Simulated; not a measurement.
# ThSi2Mn2, r2SCAN: a self-consistent calculation at fixed positions

Program: an electronic-structure code (development build), plane waves with its own PAW datasets. The cell matches entry 2310520 of the Crystallography Open Database, at 1.025 times its volume per atom.

## Input

Lengths are in Å, energies in eV and positions fractional. Keys for the starting density, mixing and convergence are left out.

```yaml
crystal:
  lattice:
    - [0.0, 4.054375, 0.0]
    - [4.054375, 0.0, 0.0]
    - [2.027188, 2.027188, -5.290047]
  atoms:
    - { symbol: Th, position: [0.0, 0.0, 0.0] }
    - { symbol: Si, position: [0.386, 0.386, 0.228] }
    - { symbol: Si, position: [0.614, 0.614, 0.772] }
    - { symbol: Mn, position: [0.75, 0.25, 0.5] }
    - { symbol: Mn, position: [0.25, 0.75, 0.5] }
kpoints:
  mp_grid: { grid: [5, 5, 4], shift: [0.5, 0.5, 0.0] }
magnetization:
  spin_polarized: false
scf:
  occupations: { method: fermi_dirac }
  lower_state_search: "off"
hamiltonian:
  pseudopotentials: { kind: paw }
  xc: r2scan
basis:
  ecutwfc: 500
```

## Result

- Free energy: -22331.6264 eV per cell, -4466.3253 eV per atom (its zero depends on the PAW datasets)
- Energy extrapolated to zero smearing: -22331.4857 eV per cell
- Valence electrons: 50
- k-points at the start of the run: 33
- Spin: not polarised

Electrons near each atom are the smooth valence density's integral over a sphere (radii in Å: Th 1.40, Si 1.40, Mn 1.40). The spheres may overlap, only waves up to 11 Å⁻¹ are summed, and the values aren't ionic charges.

| Atom | Electrons |
|---|---|
| Th 1 | 8.51 |
| Si 2 | 3.69 |
| Si 3 | 3.69 |
| Mn 4 | 14.58 |
| Mn 5 | 14.58 |

Long-wave Fourier components of the smooth valence density, as its integral over the cell times exp(-iG·r), in electrons:

| h k l | d, Å | Re | Im |
|---|---|---|---|
| 0 0 1 | 5.290 | -17.7 | 0.00 |
| 0 1 0 | 3.786 | 2.89 | 0.00 |
| 1 0 0 | 3.786 | 2.89 | 0.00 |
| 0 1 1 | 3.786 | 2.89 | 0.00 |
| 1 0 1 | 3.786 | 2.89 | 0.00 |
| 1 1 1 | 2.867 | -15.0 | 0.00 |
| 1 -1 0 | 2.867 | -15.0 | 0.00 |
| 0 1 -1 | 2.661 | 3.63 | 0.00 |
| 1 0 -1 | 2.661 | 3.63 | 0.00 |
| 0 1 2 | 2.661 | 3.63 | 0.00 |
| 1 0 2 | 2.661 | 3.63 | 0.00 |
| 0 0 2 | 2.645 | 20.4 | 0.00 |
| 1 1 0 | 2.521 | 20.9 | 0.00 |
| 1 1 2 | 2.521 | 21.0 | 0.00 |

This state isn't known to be the ground state.
